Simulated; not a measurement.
# Pt2In4HCl, a composed functional: a self-consistent calculation at fixed positions

Program: an electronic-structure code (development build), plane waves with its own PAW datasets. The cell is a stack of two films. It was generated, and needn't be a real material.

## Input

Lengths are in Å, energies in eV and positions fractional. Keys for the starting density, mixing and convergence are left out.

```yaml
crystal:
  lattice:
    - [4.194566, 0.075771, -0.046584]
    - [2.031663, -3.506659, -0.039363]
    - [-0.130366, 0.051934, 11.285644]
  atoms:
    - { symbol: Pt, position: [0.634248, 0.715467, 0.180094] }
    - { symbol: Pt, position: [0.993375, 0.981156, 0.550946] }
    - { symbol: In, position: [0.968151, 0.030373, 0.283776] }
    - { symbol: In, position: [0.282796, 0.376815, 0.636456] }
    - { symbol: In, position: [0.289027, 0.387328, 0.085144] }
    - { symbol: In, position: [0.648756, 0.66589, 0.460424] }
    - { symbol: H, position: [0.276904, 0.273446, 0.795649] }
    - { symbol: Cl, position: [0.939361, 0.899654, 0.920661] }
kpoints:
  mp_grid: { grid: [5, 5, 2], shift: [0.0, 0.0, 0.0] }
magnetization:
  spin_polarized: false
scf:
  occupations: { method: fermi_dirac }
  lower_state_search: "off"
hamiltonian:
  pseudopotentials: { kind: paw }
  xc: { exchange: r2scan, correlation: pbe }
basis:
  ecutwfc: 500
```

## Result

- Free energy: -48616.7258 eV per cell, -6077.0907 eV per atom (its zero depends on the PAW datasets)
- Energy extrapolated to zero smearing: -48616.6747 eV per cell
- Valence electrons: 96
- k-points at the start of the run: 26
- Spin: not polarised

Electrons near each atom are the smooth valence density's integral over a sphere (radii in Å: Pt 1.40, In 1.40, H 0.66, Cl 1.28). The spheres may overlap, only waves up to 11 Å⁻¹ are summed, and the values aren't ionic charges.

| Atom | Electrons |
|---|---|
| Pt 1 | 17.27 |
| Pt 2 | 17.43 |
| In 3 | 11.58 |
| In 4 | 11.76 |
| In 5 | 11.46 |
| In 6 | 11.66 |
| H 7 | 0.58 |
| Cl 8 | 6.17 |

Long-wave Fourier components of the smooth valence density, as its integral over the cell times exp(-iG·r), in electrons:

| h k l | d, Å | Re | Im |
|---|---|---|---|
| 0 0 1 | 11.283 | -14.9 | -18.1 |
| 0 0 2 | 5.642 | 8.14 | -26.3 |
| 0 0 3 | 3.761 | -14.5 | 15.0 |
| 1 0 0 | 3.667 | 7.78 | 2.73 |
| 1 1 0 | 3.551 | 3.35 | 2.79 |
| 0 1 0 | 3.543 | 4.62 | 9.79 |
| 1 0 -1 | 3.503 | -23.0 | -9.85 |
| 1 0 1 | 3.472 | 4.30 | 2.05 |
| 1 1 -1 | 3.411 | 3.26 | 4.53 |
| 0 1 -1 | 3.389 | -20.4 | -1.23 |
| 0 1 1 | 3.371 | 2.86 | -2.40 |
| 1 1 1 | 3.364 | -25.9 | 7.85 |
| 1 0 -2 | 3.096 | 16.0 | -8.01 |
| 1 0 2 | 3.054 | -7.57 | 3.90 |

This state isn't known to be the ground state.
